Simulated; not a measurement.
# O7Be4Te, PBE: a self-consistent calculation at fixed positions

Program: an electronic-structure code (development build), plane waves with its own PAW datasets. The cell is strained, with displaced atoms. It was generated, and needn't be a real material.

## Input

Lengths are in Å, energies in eV and positions fractional. Keys for the starting density, mixing and convergence are left out.

```yaml
crystal:
  lattice:
    - [-0.0074, 3.872796, 3.878465]
    - [3.863729, 0.000175, 3.87089]
    - [3.875733, 3.877225, -0.011829]
  atoms:
    - { symbol: O, position: [0.770938, 0.736096, 0.749566] }
    - { symbol: O, position: [0.758006, 0.226548, 0.258611] }
    - { symbol: O, position: [0.757849, 0.247802, 0.750862] }
    - { symbol: O, position: [0.276289, 0.728799, 0.740812] }
    - { symbol: O, position: [0.239323, 0.757781, 0.246003] }
    - { symbol: O, position: [0.736264, 0.748711, 0.247669] }
    - { symbol: O, position: [0.246573, 0.260509, 0.751989] }
    - { symbol: Be, position: [0.628671, 0.628827, 0.623178] }
    - { symbol: Be, position: [0.117786, 0.628506, 0.61736] }
    - { symbol: Be, position: [0.612736, 0.646718, 0.11559] }
    - { symbol: Be, position: [0.611351, 0.145831, 0.610502] }
    - { symbol: Te, position: [0.997381, 0.014578, 0.982852] }
kpoints:
  mp_grid: { grid: [4, 4, 4], shift: [0.0, 0.0, 0.0] }
magnetization:
  spin_polarized: false
scf:
  occupations: { method: fermi_dirac }
  lower_state_search: "off"
hamiltonian:
  pseudopotentials: { kind: paw }
  xc: pbe
basis:
  ecutwfc: 420
```

## Result

- Free energy: -11330.4686 eV per cell, -944.2057 eV per atom (its zero depends on the PAW datasets)
- Energy extrapolated to zero smearing: -11330.4682 eV per cell
- Valence electrons: 66
- k-points at the start of the run: 36
- Spin: not polarised

Electrons near each atom are the smooth valence density's integral over a sphere (radii in Å: O 0.95, Be 1.31, Te 1.40). The spheres may overlap, only waves up to 11 Å⁻¹ are summed, and the values aren't ionic charges.

| Atom | Electrons |
|---|---|
| O 1 | 5.91 |
| O 2 | 5.85 |
| O 3 | 5.89 |
| O 4 | 5.80 |
| O 5 | 5.83 |
| O 6 | 5.81 |
| O 7 | 5.87 |
| Be 8 | 4.15 |
| Be 9 | 4.40 |
| Be 10 | 3.87 |
| Be 11 | 3.79 |
| Te 12 | 15.15 |

Long-wave Fourier components of the smooth valence density, as the integral over the cell of the density times exp(-iG·r), in electrons:

| h k l | d, Å | Re | Im |
|---|---|---|---|
| 0 0 1 | 4.487 | 9.97 | 7.86 |
| 1 0 0 | 4.480 | 10.7 | 6.84 |
| 1 1 1 | 4.469 | 9.91 | -6.43 |
| 0 1 0 | 4.468 | 9.90 | 5.77 |
| 1 1 0 | 3.881 | 15.7 | -0.60 |
| 1 0 1 | 3.875 | 15.7 | 1.30 |
| 0 1 1 | 3.873 | 16.0 | -2.15 |
| 1 0 -1 | 2.748 | 4.16 | -0.91 |
| 0 1 -1 | 2.744 | 3.89 | 0.48 |
| 1 1 2 | 2.741 | 4.03 | 0.98 |
| 2 1 1 | 2.740 | 4.10 | -1.68 |
| 1 -1 0 | 2.738 | 4.25 | 2.54 |
| 1 2 1 | 2.735 | 4.28 | -1.89 |
| 1 1 -1 | 2.344 | 7.11 | 2.12 |

This state isn't known to be the ground state.
